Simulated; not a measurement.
# BeKP2S7, PBE: a self-consistent calculation at fixed positions

Program: an electronic-structure code (development build), plane waves with its own PAW datasets. The cell is a known structure type with other elements put in, then strained and with its atoms displaced. It was generated, and needn't be a real material.

## Input

Lengths are in Å, energies in eV and positions fractional. Keys for the starting density, mixing and convergence are left out.

```yaml
crystal:
  lattice:
    - [4.377348, 4.830453, -0.225847]
    - [4.272507, -4.737318, 0.085551]
    - [0.992232, 0.212439, -6.4496]
  atoms:
    - { symbol: Be, position: [0.501365, 0.476949, 0.980245] }
    - { symbol: K, position: [0.111751, 0.896479, 0.4858] }
    - { symbol: P, position: [0.029541, 0.354922, 0.906048] }
    - { symbol: P, position: [0.626561, 0.959262, 0.094347] }
    - { symbol: S, position: [0.814249, 0.501106, 0.766564] }
    - { symbol: S, position: [0.536999, 0.16874, 0.205873] }
    - { symbol: S, position: [0.507098, 0.824191, 0.810309] }
    - { symbol: S, position: [0.16308, 0.506853, 0.173654] }
    - { symbol: S, position: [0.313159, 0.351801, 0.730563] }
    - { symbol: S, position: [0.636478, 0.693439, 0.268003] }
    - { symbol: S, position: [0.953538, 0.013359, 0.015039] }
kpoints:
  mp_grid: { grid: [3, 3, 3], shift: [0.5, 0.0, 0.5] }
magnetization:
  spin_polarized: false
scf:
  occupations: { method: fermi_dirac }
  lower_state_search: "off"
hamiltonian:
  pseudopotentials: { kind: paw }
  xc: pbe
basis:
  ecutwfc: 420
```

## Result

- Free energy: -9457.9632 eV per cell, -859.8148 eV per atom (its zero depends on the PAW datasets)
- Energy extrapolated to zero smearing: -9457.8616 eV per cell
- Valence electrons: 63
- k-points at the start of the run: 14
- Spin: not polarised

Electrons near each atom are the smooth valence density's integral over a sphere (radii in Å: Be 1.31, K 1.40, P 1.39, S 1.32). The spheres may overlap, only waves up to 11 Å⁻¹ are summed, and the values aren't ionic charges.

| Atom | Electrons |
|---|---|
| Be 1 | 1.68 |
| K 2 | 7.79 |
| P 3 | 5.13 |
| P 4 | 6.16 |
| S 5 | 5.39 |
| S 6 | 5.94 |
| S 7 | 5.15 |
| S 8 | 5.17 |
| S 9 | 5.43 |
| S 10 | 5.43 |
| S 11 | 5.43 |

Long-wave Fourier components of the smooth valence density, as its integral over the cell times exp(-iG·r), in electrons:

| h k l | d, Å | Re | Im |
|---|---|---|---|
| 0 0 1 | 6.423 | 10.2 | -0.62 |
| 1 0 0 | 6.397 | -0.34 | -0.57 |
| 0 1 0 | 6.326 | 0.89 | 2.99 |
| 1 0 1 | 4.969 | -0.32 | 9.20 |
| 1 -1 0 | 4.776 | 2.95 | 3.35 |
| 0 1 1 | 4.704 | 0.67 | -11.0 |
| 0 1 -1 | 4.333 | -4.28 | -0.02 |
| 1 1 0 | 4.264 | -4.05 | 0.40 |
| 1 0 -1 | 4.194 | -4.26 | 3.14 |
| 1 -1 1 | 3.955 | -1.83 | 13.5 |
| 1 1 1 | 3.862 | 1.41 | 0.57 |
| 1 -1 -1 | 3.721 | -2.58 | 10.4 |
| 1 1 -1 | 3.307 | -12.1 | 2.55 |
| 0 0 2 | 3.211 | -4.79 | -0.82 |

This state isn't known to be the ground state.
